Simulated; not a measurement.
# Pr2Hg2, PBE: a self-consistent calculation at fixed positions

Program: an electronic-structure code (development build), plane waves with its own PAW datasets. The cell is strained, with displaced atoms. It was generated, and needn't be a real material.

## Input

Lengths are in Å, energies in eV and positions fractional. Keys for the starting density, mixing and convergence are left out.

```yaml
crystal:
  lattice:
    - [7.757736, -0.005291, -0.14766]
    - [-0.002646, 3.913686, -0.052996]
    - [-0.07383, -0.052996, 3.927354]
  atoms:
    - { symbol: Pr, position: [0.25233, 0.460838, 0.597613], spin: 2.0 }
    - { symbol: Pr, position: [0.752108, 0.600591, 0.522695], spin: -2.0 }
    - { symbol: Hg, position: [0.033996, 0.941936, 0.941533] }
    - { symbol: Hg, position: [0.455144, 0.960434, 0.058158] }
kpoints:
  mp_grid: { grid: [3, 5, 5], shift: [0.5, 0.0, 0.0] }
magnetization:
  spin_polarized: true
scf:
  occupations: { method: fermi_dirac, width: 0.0943 }
hamiltonian:
  pseudopotentials: { kind: paw }
  xc: pbe
basis:
  ecutwfc: 420
```

## Result

- Free energy: -41497.1873 eV per cell, -10374.2968 eV per atom (its zero depends on the PAW datasets)
- Energy extrapolated to zero smearing: -41497.0007 eV per cell
- Valence electrons: 66
- k-points at the start of the run: 38
- Spin: collinear
- Total spin moment of the cell: about -0.2 μB

Electrons near each atom are the smooth valence density's integral over a sphere (radii in Å: Pr 1.40, Hg 1.40). The spheres may overlap, only waves up to 11 Å⁻¹ are summed, and the values aren't ionic charges. The spin moments are the program's own, from other spheres that don't overlap.

| Atom | Electrons | Spin moment, μB |
|---|---|---|
| Pr 1 | 10.50 | 2.21 |
| Pr 2 | 10.41 | -2.37 |
| Hg 3 | 18.71 | 0.01 |
| Hg 4 | 18.67 | 0.01 |

Long-wave Fourier components of the smooth valence density, as its integral over the cell times exp(-iG·r), in electrons:

| h k l | d, Å | Re | Im |
|---|---|---|---|
| 1 0 0 | 7.754 | 0.30 | -9.10 |
| 0 0 1 | 3.924 | 14.3 | 5.58 |
| 0 1 0 | 3.913 | 15.0 | 11.7 |
| 2 0 0 | 3.877 | 11.1 | 2.22 |
| 1 0 -1 | 3.556 | -2.51 | -17.5 |
| 1 -1 0 | 3.496 | 3.42 | -7.08 |
| 1 1 0 | 3.490 | -3.88 | -3.75 |
| 1 0 1 | 3.449 | 2.80 | 2.14 |
| 2 0 -1 | 2.812 | 24.6 | 4.45 |
| 0 1 -1 | 2.809 | 29.2 | 8.16 |
| 2 -1 0 | 2.757 | 28.0 | -3.16 |
| 2 1 0 | 2.751 | 28.2 | 5.68 |
| 0 1 1 | 2.734 | 27.9 | 1.14 |
| 2 0 1 | 2.707 | 31.1 | -2.14 |

This state isn't known to be the ground state. An open f shell has many self-consistent states, and a run often ends in a higher one.
